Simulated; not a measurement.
# Te6CdSn, HSE06: a self-consistent calculation at fixed positions

Program: an electronic-structure code (development build), plane waves with its own PAW datasets. The cell is a known structure type with other elements put in, then strained and with its atoms displaced. It was generated, and needn't be a real material.

## Input

Lengths are in Å, energies in eV and positions fractional. Keys for the starting density, mixing and convergence are left out.

```yaml
crystal:
  lattice:
    - [7.134337, 0.064255, 0.020944]
    - [-3.511522, 6.047534, -0.011546]
    - [-0.018285, -4.054217, 6.325597]
  atoms:
    - { symbol: Te, position: [0.460445, 0.300657, 0.299939] }
    - { symbol: Te, position: [0.993957, 0.47976, 0.23461] }
    - { symbol: Te, position: [0.778838, 0.805325, 0.204345] }
    - { symbol: Te, position: [0.528613, 0.727563, 0.757691] }
    - { symbol: Te, position: [0.011632, 0.560898, 0.755876] }
    - { symbol: Te, position: [0.18256, 0.165143, 0.742046] }
    - { symbol: Cd, position: [0.520826, 0.957866, 0.469085] }
    - { symbol: Sn, position: [0.956155, 0.015391, 0.985858] }
kpoints:
  mp_grid: { grid: [2, 2, 2], shift: [0, 0, 0] }
magnetization:
  spin_polarized: false
scf:
  occupations: { method: fermi_dirac, width: 0.066 }
hamiltonian:
  pseudopotentials: { kind: paw }
  xc: hse06
basis:
  ecutwfc: 420
```

## Result

The hybrid ran on the mesh above. Its free energy and density were then corrected to a 3×4×3 mesh, by adding the change that a PBE run showed between the two meshes.

- Free energy: -56189.3118 eV per cell, -7023.6640 eV per atom (its zero depends on the PAW datasets)
- Valence electrons: 130
- k-points at the start of the run: 8
- Spin: not polarised

Electrons near each atom are the smooth valence density's integral over a sphere (radii in Å: Te 1.40, Cd 1.40, Sn 1.40). The spheres may overlap, only waves up to 11 Å⁻¹ are summed, and the values aren't ionic charges.

| Atom | Electrons |
|---|---|
| Te 1 | 13.89 |
| Te 2 | 13.96 |
| Te 3 | 14.06 |
| Te 4 | 14.01 |
| Te 5 | 13.90 |
| Te 6 | 13.98 |
| Cd 7 | 18.49 |
| Sn 8 | 12.41 |

Long-wave Fourier components of the smooth valence density, as its integral over the cell times exp(-iG·r), in electrons:

| h k l | d, Å | Re | Im |
|---|---|---|---|
| 0 0 1 | 6.325 | -4.18 | -1.19 |
| 1 0 0 | 5.904 | 2.48 | 5.10 |
| 1 -1 0 | 5.802 | 6.58 | 10.3 |
| 0 1 -1 | 5.790 | 2.74 | 0.03 |
| 1 0 -1 | 5.179 | 12.4 | -0.45 |
| 1 -1 1 | 5.146 | 12.1 | 4.72 |
| 0 1 0 | 5.117 | 7.81 | 8.09 |
| 1 0 1 | 3.777 | 45.9 | 10.9 |
| 0 1 -2 | 3.740 | 31.4 | -5.43 |
| 1 -1 -1 | 3.736 | 33.2 | -0.65 |
| 2 -1 0 | 3.567 | -10.4 | -5.29 |
| 1 1 -1 | 3.551 | -8.16 | -4.37 |
| 1 -2 1 | 3.497 | 7.81 | -5.23 |
| 1 -1 2 | 3.231 | -7.88 | 2.12 |

This state isn't known to be the ground state.
